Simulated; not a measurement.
# Tl2Sn2, r2SCANh: a self-consistent calculation at fixed positions

Program: an electronic-structure code (development build), plane waves with its own PAW datasets. The cell is strained, with displaced atoms. It was generated, and needn't be a real material.

## Input

Lengths are in Å, energies in eV and positions fractional. Keys for the starting density, mixing and convergence are left out.

```yaml
crystal:
  lattice:
    - [5.070056, 0.042328, 0.031877]
    - [0.042328, 5.103439, -0.02434]
    - [0.027281, -0.020831, 4.314586]
  atoms:
    - { symbol: Tl, position: [0.529555, 0.45505, 0.028451] }
    - { symbol: Sn, position: [0.904562, 0.440964, 0.444432] }
    - { symbol: Sn, position: [0.491271, 0.959683, 0.460839] }
    - { symbol: Tl, position: [0.004538, 0.923931, 0.976437] }
kpoints:
  mp_grid: { grid: [2, 2, 3], shift: [0, 0, 0] }
magnetization:
  spin_polarized: false
scf:
  occupations: { method: fermi_dirac, width: 0.0436 }
hamiltonian:
  pseudopotentials: { kind: paw }
  xc: r2scanh
basis:
  ecutwfc: 500
```

## Result

The hybrid ran on the mesh above. Its free energy and density were then corrected to a 4×4×4 mesh, by adding the change that an r2SCAN run showed between the two meshes.

- Free energy: -34990.9044 eV per cell, -8747.7261 eV per atom (its zero depends on the PAW datasets)
- Valence electrons: 54
- k-points at the start of the run: 8
- Spin: not polarised

Electrons near each atom are the smooth valence density's integral over a sphere (radii in Å: Tl 1.40, Sn 1.40). The spheres may overlap, only waves up to 11 Å⁻¹ are summed, and the values aren't ionic charges.

| Atom | Electrons |
|---|---|
| Tl 1 | 11.39 |
| Sn 2 | 12.22 |
| Sn 3 | 12.12 |
| Tl 4 | 11.27 |

Long-wave Fourier components of the smooth valence density, as its integral over the cell times exp(-iG·r), in electrons:

| h k l | d, Å | Re | Im |
|---|---|---|---|
| 0 1 0 | 5.103 | -0.35 | 0.57 |
| 1 0 0 | 5.069 | -1.76 | 7.28 |
| 0 0 1 | 4.314 | -1.51 | -6.35 |
| 1 1 0 | 3.627 | 1.40 | -6.22 |
| 1 -1 0 | 3.567 | -3.75 | -7.88 |
| 0 1 -1 | 3.311 | 0.39 | -0.78 |
| 1 0 1 | 3.306 | 3.73 | -0.92 |
| 0 1 1 | 3.279 | -2.48 | 5.22 |
| 1 0 -1 | 3.265 | -0.05 | -5.09 |
| 1 1 1 | 2.779 | 19.8 | 14.3 |
| 1 1 -1 | 2.773 | 25.8 | 8.47 |
| 1 -1 1 | 2.770 | 24.8 | -1.54 |
| 1 -1 -1 | 2.728 | 25.0 | -9.63 |
| 0 2 0 | 2.551 | 19.3 | 15.8 |

This state isn't known to be the ground state.
